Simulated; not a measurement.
# NiSnF12PtCo, PBE +U: a self-consistent calculation at fixed positions

Program: an electronic-structure code (development build), plane waves with its own PAW datasets. The cell is a stack of two films. It was generated, and needn't be a real material.

## Input

Lengths are in Å, energies in eV and positions fractional. Keys for the starting density, mixing and convergence are left out.

```yaml
crystal:
  lattice:
    - [5.650893, 0.0275, 0.046323]
    - [-2.473444, -4.603984, -0.057833]
    - [0.077279, 0.076402, 9.275455]
  atoms:
    - { symbol: Ni, position: [0.230182, 0.833208, 0.115635] }
    - { symbol: Sn, position: [0.865835, 0.121271, 0.304328] }
    - { symbol: F, position: [0.598073, 0.195914, 0.250058] }
    - { symbol: F, position: [0.475782, 0.543502, 0.055922] }
    - { symbol: F, position: [0.651557, 0.728574, 0.347824] }
    - { symbol: F, position: [0.228119, 0.147093, 0.431422] }
    - { symbol: F, position: [0.981993, 0.08622, 0.136757] }
    - { symbol: F, position: [0.094119, 0.564028, 0.307579] }
    - { symbol: Pt, position: [0.126767, 0.993274, 0.58658] }
    - { symbol: Co, position: [0.481369, 0.725544, 0.80216] }
    - { symbol: F, position: [0.817584, 0.759551, 0.675467] }
    - { symbol: F, position: [0.922959, 0.170068, 0.53311] }
    - { symbol: F, position: [0.699963, 0.118275, 0.877848] }
    - { symbol: F, position: [0.094973, 0.582514, 0.933187] }
    - { symbol: F, position: [0.318055, 0.862384, 0.664391] }
    - { symbol: F, position: [0.247398, 0.243544, 0.729199] }
  symmetry: { detect: false, time_reversal: true }
kpoints:
  mp_grid: { grid: [4, 4, 2], shift: [0.5, 0.0, 0.0] }
magnetization:
  spin_polarized: true
scf:
  occupations: { method: fermi_dirac }
  lower_state_search: "off"
hamiltonian:
  pseudopotentials: { kind: paw }
  xc: pbe
  hubbard:
    projectors: all-electron-ortho-atomic
    sites:
      - { species: Co, l: d, u_eff: 2.73 }
      - { species: Ni, l: d, u_eff: 3.69 }
basis:
  ecutwfc: 420
```

## Result

- Free energy: -39193.7067 eV per cell, -2449.6067 eV per atom (its zero depends on the PAW datasets)
- Energy extrapolated to zero smearing: -39193.6254 eV per cell
- Valence electrons: 151
- k-points at the start of the run: 16
- Spin: collinear
- Total spin moment of the cell: about 4.6 μB

Electrons near each atom are the smooth valence density's integral over a sphere (radii in Å: Ni 1.38, Sn 1.40, F 0.96, Pt 1.40, Co 1.39). The spheres may overlap, only waves up to 11 Å⁻¹ are summed, and the values aren't ionic charges. The spin moments are the program's own, from other spheres that don't overlap.

| Atom | Electrons | Spin moment, μB |
|---|---|---|
| Ni 1 | 16.63 | 1.64 |
| Sn 2 | 13.62 | 0.00 |
| F 3 | 6.78 | 0.01 |
| F 4 | 6.56 | 0.15 |
| F 5 | 6.73 | 0.00 |
| F 6 | 7.08 | -0.03 |
| F 7 | 6.84 | 0.01 |
| F 8 | 6.70 | 0.02 |
| Pt 9 | 19.76 | -0.12 |
| Co 10 | 16.07 | 2.49 |
| F 11 | 6.84 | -0.01 |
| F 12 | 6.81 | 0.01 |
| F 13 | 6.62 | 0.13 |
| F 14 | 6.61 | 0.10 |
| F 15 | 6.96 | 0.01 |
| F 16 | 6.83 | -0.06 |

Long-wave Fourier components of the smooth valence density, as its integral over the cell times exp(-iG·r), in electrons:

| h k l | d, Å | Re | Im |
|---|---|---|---|
| 0 0 1 | 9.274 | -4.89 | -0.95 |
| 1 0 0 | 4.965 | 10.7 | -21.3 |
| 1 -1 0 | 4.657 | 2.04 | 15.1 |
| 0 0 2 | 4.637 | -18.9 | -11.3 |
| 0 1 0 | 4.591 | 32.0 | 15.3 |
| 1 0 1 | 4.389 | -9.26 | -16.7 |
| 1 0 -1 | 4.365 | -26.1 | 10.4 |
| 1 -1 1 | 4.200 | -26.1 | 18.4 |
| 0 1 -1 | 4.142 | -4.56 | 16.8 |
| 1 -1 -1 | 4.124 | -21.1 | -4.46 |
| 0 1 1 | 4.088 | -32.6 | 15.4 |
| 1 0 2 | 3.400 | -11.5 | -25.7 |
| 1 0 -2 | 3.377 | 40.8 | 3.53 |
| 1 -1 2 | 3.324 | -23.2 | -22.1 |

This state isn't known to be the ground state.
